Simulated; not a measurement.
# C2NSiH9, r2SCAN: a self-consistent calculation at fixed positions

Program: an electronic-structure code (development build), plane waves with its own PAW datasets. The system is an isolated atom, molecule or cluster in a periodic box.

## Input

Lengths are in Å, energies in eV and positions fractional. Keys for the starting density, mixing and convergence are left out.

```yaml
crystal:
  lattice:
    - [12.094925, 0.0, 0.0]
    - [0.0, 11.671809, 0.0]
    - [0.0, 0.0, 13.002685]
  atoms:
    - { symbol: C, position: [0.417258333, 0.557031092, 0.419029163] }
    - { symbol: C, position: [0.527572981, 0.533095585, 0.480224098] }
    - { symbol: "N", position: [0.57831193, 0.436553272, 0.429246078] }
    - { symbol: Si, position: [0.4885598, 0.52406061, 0.6167642] }
    - { symbol: H, position: [0.362440169, 0.626259043, 0.453133061] }
    - { symbol: H, position: [0.428169008, 0.563427963, 0.335043961] }
    - { symbol: H, position: [0.360190009, 0.475846288, 0.427954527] }
    - { symbol: H, position: [0.579432866, 0.614660221, 0.47190759] }
    - { symbol: H, position: [0.534322103, 0.373247303, 0.448607014] }
    - { symbol: H, position: [0.639809991, 0.430805845, 0.481168578] }
    - { symbol: H, position: [0.454113942, 0.626752697, 0.655288553] }
    - { symbol: H, position: [0.396155651, 0.440991207, 0.630791495] }
    - { symbol: H, position: [0.585857093, 0.472045695, 0.664956039] }
kpoints:
  mp_grid: { grid: [1, 1, 1], shift: [0.0, 0.0, 0.0] }
magnetization:
  spin_polarized: false
scf:
  occupations: { method: fermi_dirac }
  lower_state_search: "off"
hamiltonian:
  pseudopotentials: { kind: paw }
  xc: r2scan
basis:
  ecutwfc: 500
```

## Result

- Free energy: -1670.9248 eV per cell, -128.5327 eV per atom (its zero depends on the PAW datasets)
- Energy extrapolated to zero smearing: -1670.9248 eV per cell
- Valence electrons: 26
- k-points at the start of the run: 1
- Spin: not polarised

Electrons near each atom are the smooth valence density's integral over a sphere (radii in Å: C 1.06, N 1.02, Si 1.40, H 0.66). The spheres may overlap, only waves up to 11 Å⁻¹ are summed, and the values aren't ionic charges.

| Atom | Electrons |
|---|---|
| C 1 | 4.43 |
| C 2 | 4.62 |
| N 3 | 5.59 |
| Si 4 | 4.37 |
| H 5 | 0.83 |
| H 6 | 0.86 |
| H 7 | 0.79 |
| H 8 | 0.83 |
| H 9 | 1.13 |
| H 10 | 1.01 |
| H 11 | 0.81 |
| H 12 | 0.73 |
| H 13 | 0.75 |

Long-wave Fourier components of the smooth valence density, as its integral over the cell times exp(-iG·r), in electrons:

| h k l | d, Å | Re | Im |
|---|---|---|---|
| 0 0 1 | 13.003 | -21.2 | -1.83 |
| 1 0 0 | 12.095 | -22.2 | -0.05 |
| 0 1 0 | 11.672 | -22.9 | 1.41 |
| 1 0 1 | 8.856 | 18.1 | 0.94 |
| 1 0 -1 | 8.856 | 18.2 | -1.62 |
| 0 1 1 | 8.686 | 18.4 | 0.65 |
| 0 1 -1 | 8.686 | 19.0 | -2.63 |
| 1 1 0 | 8.399 | 21.9 | -1.36 |
| 1 -1 0 | 8.399 | 17.4 | 1.28 |
| 1 1 1 | 7.055 | -17.4 | -0.77 |
| 1 1 -1 | 7.055 | -18.3 | 3.28 |
| 1 -1 1 | 7.055 | -14.4 | -0.86 |
| 1 -1 -1 | 7.055 | -13.9 | -0.25 |
| 0 0 2 | 6.501 | 10.7 | 5.05 |

This state isn't known to be the ground state.
